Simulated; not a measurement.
# Ba2Bi4, PBE: a self-consistent calculation at fixed positions

Program: an electronic-structure code (development build), plane waves with its own PAW datasets. The cell is a known structure type with other elements put in, then strained and with its atoms displaced. It was generated, and needn't be a real material.

## Input

Lengths are in Å, energies in eV and positions fractional. Keys for the starting density, mixing and convergence are left out.

```yaml
crystal:
  lattice:
    - [5.246029, 0.036349, 0.020422]
    - [0.030591, 4.37464, 0.057093]
    - [-1.877971, 0.107823, 9.297336]
  atoms:
    - { symbol: Ba, position: [0.427694, 0.258738, 0.292888] }
    - { symbol: Ba, position: [0.59132, 0.731152, 0.708759] }
    - { symbol: Bi, position: [0.855833, 0.25285, 0.005806] }
    - { symbol: Bi, position: [0.185902, 0.738014, 0.994541] }
    - { symbol: Bi, position: [0.010285, 0.264554, 0.596628] }
    - { symbol: Bi, position: [0.002548, 0.717709, 0.401515] }
kpoints:
  mp_grid: { grid: [4, 4, 2], shift: [0.5, 0.5, 0.5] }
magnetization:
  spin_polarized: false
scf:
  occupations: { method: fermi_dirac, width: 0.0145 }
  lower_state_search: "off"
hamiltonian:
  pseudopotentials: { kind: paw }
  xc: pbe
basis:
  ecutwfc: 420
```

## Result

- Free energy: -61487.6454 eV per cell, -10247.9409 eV per atom (its zero depends on the PAW datasets)
- Energy extrapolated to zero smearing: -61487.6441 eV per cell
- Valence electrons: 80
- k-points at the start of the run: 16
- Spin: not polarised

Electrons near each atom are the smooth valence density's integral over a sphere (radii in Å: Ba 1.40, Bi 1.40). The spheres may overlap, only waves up to 11 Å⁻¹ are summed, and the values aren't ionic charges.

| Atom | Electrons |
|---|---|
| Ba 1 | 7.41 |
| Ba 2 | 7.40 |
| Bi 3 | 12.98 |
| Bi 4 | 12.98 |
| Bi 5 | 13.02 |
| Bi 6 | 13.02 |

Long-wave Fourier components of the smooth valence density, as its integral over the cell times exp(-iG·r), in electrons:

| h k l | d, Å | Re | Im |
|---|---|---|---|
| 0 0 1 | 9.302 | 0.50 | -0.14 |
| 1 0 0 | 5.146 | 24.0 | -1.84 |
| 1 0 -1 | 4.927 | 0.69 | -1.04 |
| 0 0 2 | 4.651 | 19.3 | 0.15 |
| 0 1 0 | 4.373 | -5.17 | -0.24 |
| 1 0 1 | 4.172 | -8.29 | -0.74 |
| 0 1 1 | 3.998 | 2.74 | 0.57 |
| 0 1 -1 | 3.919 | 0.56 | -0.09 |
| 1 0 -2 | 3.842 | 20.8 | -1.74 |
| 1 1 0 | 3.364 | 8.47 | -1.49 |
| 1 -1 0 | 3.302 | -13.0 | 2.27 |
| 1 1 -1 | 3.277 | 1.35 | -1.45 |
| 1 -1 -1 | 3.264 | 1.12 | 0.86 |
| 0 1 2 | 3.228 | -14.3 | -1.09 |

This state isn't known to be the ground state.
